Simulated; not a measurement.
# Cr3BiN4, revPBE: a self-consistent calculation at fixed positions

Program: an electronic-structure code (development build), plane waves with its own PAW datasets. The cell is a crystal's, with a point defect. It was generated, and needn't be a real material.

## Input

Lengths are in Å, energies in eV and positions fractional. Keys for the starting density, mixing and convergence are left out.

```yaml
crystal:
  lattice:
    - [-2.21925, 2.217844, 4.440823]
    - [2.221455, -2.220701, 4.443354]
    - [2.214095, 2.213016, -0.000163]
  atoms:
    - { symbol: Cr, position: [0.989494, 0.986881, 0.949825] }
    - { symbol: Bi, position: [0.060604, 0.484375, 0.526258] }
    - { symbol: Cr, position: [0.487882, 0.003776, 0.536314] }
    - { symbol: Cr, position: [0.517696, 0.498178, 0.013331] }
    - { symbol: "N", position: [0.221564, 0.227436, 0.064433] }
    - { symbol: "N", position: [0.253019, 0.730773, 0.479276] }
    - { symbol: "N", position: [0.784547, 0.290097, 0.515379] }
    - { symbol: "N", position: [0.762982, 0.738788, 0.875745] }
kpoints:
  mp_grid: { grid: [4, 4, 6], shift: [0.5, 0.5, 0.0] }
magnetization:
  spin_polarized: false
scf:
  occupations: { method: fermi_dirac, width: 0.0139 }
  lower_state_search: "off"
hamiltonian:
  pseudopotentials: { kind: paw }
  xc: revpbe
basis:
  ecutwfc: 420
```

## Result

- Free energy: -24082.6013 eV per cell, -3010.3252 eV per atom (its zero depends on the PAW datasets)
- Energy extrapolated to zero smearing: -24082.5974 eV per cell
- Valence electrons: 77
- k-points at the start of the run: 48
- Spin: not polarised

Electrons near each atom are the smooth valence density's integral over a sphere (radii in Å: Cr 1.40, Bi 1.40, N 1.02). The spheres may overlap, only waves up to 11 Å⁻¹ are summed, and the values aren't ionic charges.

| Atom | Electrons |
|---|---|
| Cr 1 | 13.46 |
| Bi 2 | 13.69 |
| Cr 3 | 13.38 |
| Cr 4 | 13.42 |
| N 5 | 5.03 |
| N 6 | 4.96 |
| N 7 | 4.83 |
| N 8 | 4.92 |

Long-wave Fourier components of the smooth valence density, as its integral over the cell times exp(-iG·r), in electrons:

| h k l | d, Å | Re | Im |
|---|---|---|---|
| 0 1 0 | 5.129 | -0.97 | -0.44 |
| 1 0 0 | 5.125 | 0.93 | -3.09 |
| 1 1 0 | 4.442 | 0.63 | 0.16 |
| 1 -1 0 | 3.139 | 2.36 | 1.43 |
| 0 0 1 | 3.130 | 0.04 | 6.72 |
| 1 2 0 | 2.679 | -5.99 | 1.64 |
| 2 1 0 | 2.678 | 3.57 | 7.93 |
| 0 1 1 | 2.672 | -3.43 | 4.62 |
| 1 0 -1 | 2.672 | 5.35 | 1.62 |
| 0 1 -1 | 2.672 | 2.09 | -3.18 |
| 1 0 1 | 2.671 | -1.82 | 6.64 |
| 0 2 0 | 2.565 | 20.1 | 1.90 |
| 2 0 0 | 2.563 | 18.1 | -3.18 |
| 1 1 -1 | 2.559 | 21.1 | 1.30 |

This state isn't known to be the ground state.
